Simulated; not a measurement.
# Te8Na16Cd, BLYP: a self-consistent calculation at fixed positions

Program: an electronic-structure code (development build), plane waves with its own PAW datasets. The cell is a crystal's, with a point defect. It was generated, and needn't be a real material.

## Input

Lengths are in Å, energies in eV and positions fractional. Keys for the starting density, mixing and convergence are left out.

```yaml
crystal:
  lattice:
    - [-3.679759, 3.686789, -7.376236]
    - [-7.351414, 3.693565, 3.687453]
    - [7.381661, 7.430322, 0.017301]
  atoms:
    - { symbol: Te, position: [0.000244, 0.998752, 0.005804] }
    - { symbol: Te, position: [0.996047, 0.995358, 0.498082] }
    - { symbol: Te, position: [0.495337, 0.001514, 0.753208] }
    - { symbol: Te, position: [0.49545, 0.999392, 0.249394] }
    - { symbol: Te, position: [0.25815, 0.499582, 0.127356] }
    - { symbol: Te, position: [0.249577, 0.499717, 0.627035] }
    - { symbol: Te, position: [0.7462, 0.501328, 0.374016] }
    - { symbol: Te, position: [0.749792, 0.501245, 0.875578] }
    - { symbol: Na, position: [0.81286, 0.12378, 0.27669] }
    - { symbol: Na, position: [0.810895, 0.121813, 0.780682] }
    - { symbol: Na, position: [0.312383, 0.126949, 0.03105] }
    - { symbol: Na, position: [0.309391, 0.124212, 0.531535] }
    - { symbol: Na, position: [0.061394, 0.624456, 0.406684] }
    - { symbol: Na, position: [0.062517, 0.621261, 0.909278] }
    - { symbol: Na, position: [0.565216, 0.620828, 0.656378] }
    - { symbol: Na, position: [0.56405, 0.626102, 0.158934] }
    - { symbol: Na, position: [0.438922, 0.373477, 0.842497] }
    - { symbol: Na, position: [0.438999, 0.37802, 0.343941] }
    - { symbol: Na, position: [0.940231, 0.366717, 0.093527] }
    - { symbol: Na, position: [0.94007, 0.37742, 0.594414] }
    - { symbol: Na, position: [0.68443, 0.876335, 0.467437] }
    - { symbol: Na, position: [0.691292, 0.874394, 0.965886] }
    - { symbol: Na, position: [0.185728, 0.873764, 0.215936] }
    - { symbol: Na, position: [0.185975, 0.876197, 0.717142] }
    - { symbol: Cd, position: [0.083901, 0.186539, 0.726095] }
kpoints:
  mp_grid: { grid: [2, 2, 2], shift: [0.0, 0.0, 0.0] }
magnetization:
  spin_polarized: false
scf:
  occupations: { method: fermi_dirac, width: 0.0402 }
  lower_state_search: "off"
hamiltonian:
  pseudopotentials: { kind: paw }
  xc: blyp
basis:
  ecutwfc: 420
```

## Result

- Free energy: -88101.2138 eV per cell, -3524.0486 eV per atom (its zero depends on the PAW datasets)
- Energy extrapolated to zero smearing: -88101.2138 eV per cell
- Valence electrons: 292
- k-points at the start of the run: 8
- Spin: not polarised

Electrons near each atom are the smooth valence density's integral over a sphere (radii in Å: Te 1.40, Na 1.40, Cd 1.40). The spheres may overlap, only waves up to 11 Å⁻¹ are summed, and the values aren't ionic charges.

| Atom | Electrons |
|---|---|
| Te 1 | 14.21 |
| Te 2 | 14.26 |
| Te 3 | 14.20 |
| Te 4 | 14.20 |
| Te 5 | 14.20 |
| Te 6 | 14.20 |
| Te 7 | 14.20 |
| Te 8 | 14.20 |
| Na 9 | 8.23 |
| Na 10 | 8.28 |
| Na 11 | 8.23 |
| Na 12 | 8.28 |
| Na 13 | 8.23 |
| Na 14 | 8.22 |
| Na 15 | 8.23 |
| Na 16 | 8.24 |
| Na 17 | 8.23 |
| Na 18 | 8.24 |
| Na 19 | 8.22 |
| Na 20 | 8.29 |
| Na 21 | 8.23 |
| Na 22 | 8.23 |
| Na 23 | 8.24 |
| Na 24 | 8.28 |
| Cd 25 | 18.89 |

Long-wave Fourier components of the smooth valence density, as its integral over the cell times exp(-iG·r), in electrons:

| h k l | d, Å | Re | Im |
|---|---|---|---|
| 0 0 1 | 10.031 | -2.14 | 18.1 |
| 1 0 0 | 8.894 | 15.7 | -9.93 |
| 0 1 0 | 8.516 | 7.29 | -17.1 |
| 0 1 -1 | 7.671 | -17.8 | -4.86 |
| 1 0 1 | 6.829 | 6.73 | 17.0 |
| 1 1 0 | 6.763 | -1.77 | -17.9 |
| 1 0 -1 | 6.494 | -11.5 | -14.3 |
| 1 1 -1 | 6.177 | -16.6 | 6.63 |
| 0 1 1 | 5.730 | 16.4 | 7.79 |
| 1 -1 0 | 5.680 | 16.2 | 9.96 |
| 1 -1 1 | 5.500 | -11.8 | 11.4 |
| 1 1 1 | 5.171 | 17.1 | -1.93 |
| 0 0 2 | 5.016 | -17.5 | -5.74 |
| 0 1 -2 | 4.995 | -0.33 | 18.3 |

This state isn't known to be the ground state.
